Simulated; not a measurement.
# Cs3GaF6, a composed functional: a self-consistent calculation at fixed positions

Program: an electronic-structure code (development build), plane waves with its own PAW datasets. The cell is strained, with displaced atoms. It was generated, and needn't be a real material.

## Input

Lengths are in Å, energies in eV and positions fractional. Keys for the starting density, mixing and convergence are left out.

```yaml
crystal:
  lattice:
    - [0.023979, 4.683976, 4.774176]
    - [4.697975, 0.043986, 4.754168]
    - [4.722514, 4.688507, 0.019447]
  atoms:
    - { symbol: Cs, position: [0.717223, 0.755866, 0.750774] }
    - { symbol: Cs, position: [0.242614, 0.245722, 0.250232] }
    - { symbol: Cs, position: [0.00339, 0.997404, 0.993457] }
    - { symbol: Ga, position: [0.543041, 0.492185, 0.488821] }
    - { symbol: F, position: [0.286373, 0.73119, 0.67555] }
    - { symbol: F, position: [0.693329, 0.315958, 0.705698] }
    - { symbol: F, position: [0.733134, 0.290139, 0.288215] }
    - { symbol: F, position: [0.276223, 0.721543, 0.287541] }
    - { symbol: F, position: [0.738594, 0.710505, 0.259249] }
    - { symbol: F, position: [0.314862, 0.280154, 0.717975] }
kpoints:
  mp_grid: { grid: [2, 2, 2], shift: [0, 0, 0] }
magnetization:
  spin_polarized: false
scf:
  occupations: { method: fermi_dirac, width: 0.0102 }
hamiltonian:
  pseudopotentials: { kind: paw }
  xc:
    exchange: pbe
    correlation: pbe
    exx: { coeff: 0.102, omega: 0.255 }
basis:
  ecutwfc: 420
```

## Result

The hybrid ran on the mesh above. Its free energy and density were then corrected to a 4×4×4 mesh, by adding the change that a PBE run showed between the two meshes.

- Free energy: -25661.4010 eV per cell, -2566.1401 eV per atom (its zero depends on the PAW datasets)
- Valence electrons: 82
- k-points at the start of the run: 8
- Spin: not polarised

Electrons near each atom are the smooth valence density's integral over a sphere (radii in Å: Cs 1.40, Ga 1.40, F 0.96). The spheres may overlap, only waves up to 11 Å⁻¹ are summed, and the values aren't ionic charges.

| Atom | Electrons |
|---|---|
| Cs 1 | 6.68 |
| Cs 2 | 6.69 |
| Cs 3 | 6.77 |
| Ga 4 | 12.93 |
| F 5 | 6.71 |
| F 6 | 6.80 |
| F 7 | 6.72 |
| F 8 | 6.69 |
| F 9 | 6.72 |
| F 10 | 6.69 |

Long-wave Fourier components of the smooth valence density, as its integral over the cell times exp(-iG·r), in electrons:

| h k l | d, Å | Re | Im |
|---|---|---|---|
| 1 1 1 | 5.467 | -16.2 | 2.22 |
| 0 0 1 | 5.437 | -14.5 | -1.23 |
| 1 0 0 | 5.429 | -14.1 | 2.86 |
| 0 1 0 | 5.399 | -13.6 | 0.15 |
| 1 1 0 | 4.754 | 19.3 | -4.03 |
| 0 1 1 | 4.698 | 19.8 | 1.19 |
| 1 0 1 | 4.664 | 19.5 | -5.18 |
| 2 1 1 | 3.343 | 10.8 | -1.54 |
| 1 0 -1 | 3.342 | 10.8 | 2.83 |
| 1 2 1 | 3.341 | 11.9 | -0.13 |
| 1 1 2 | 3.327 | 12.5 | -0.66 |
| 0 1 -1 | 3.316 | 10.7 | -0.55 |
| 1 -1 0 | 3.293 | 10.3 | -6.54 |
| 2 2 1 | 2.868 | -4.39 | 2.23 |

This state isn't known to be the ground state.
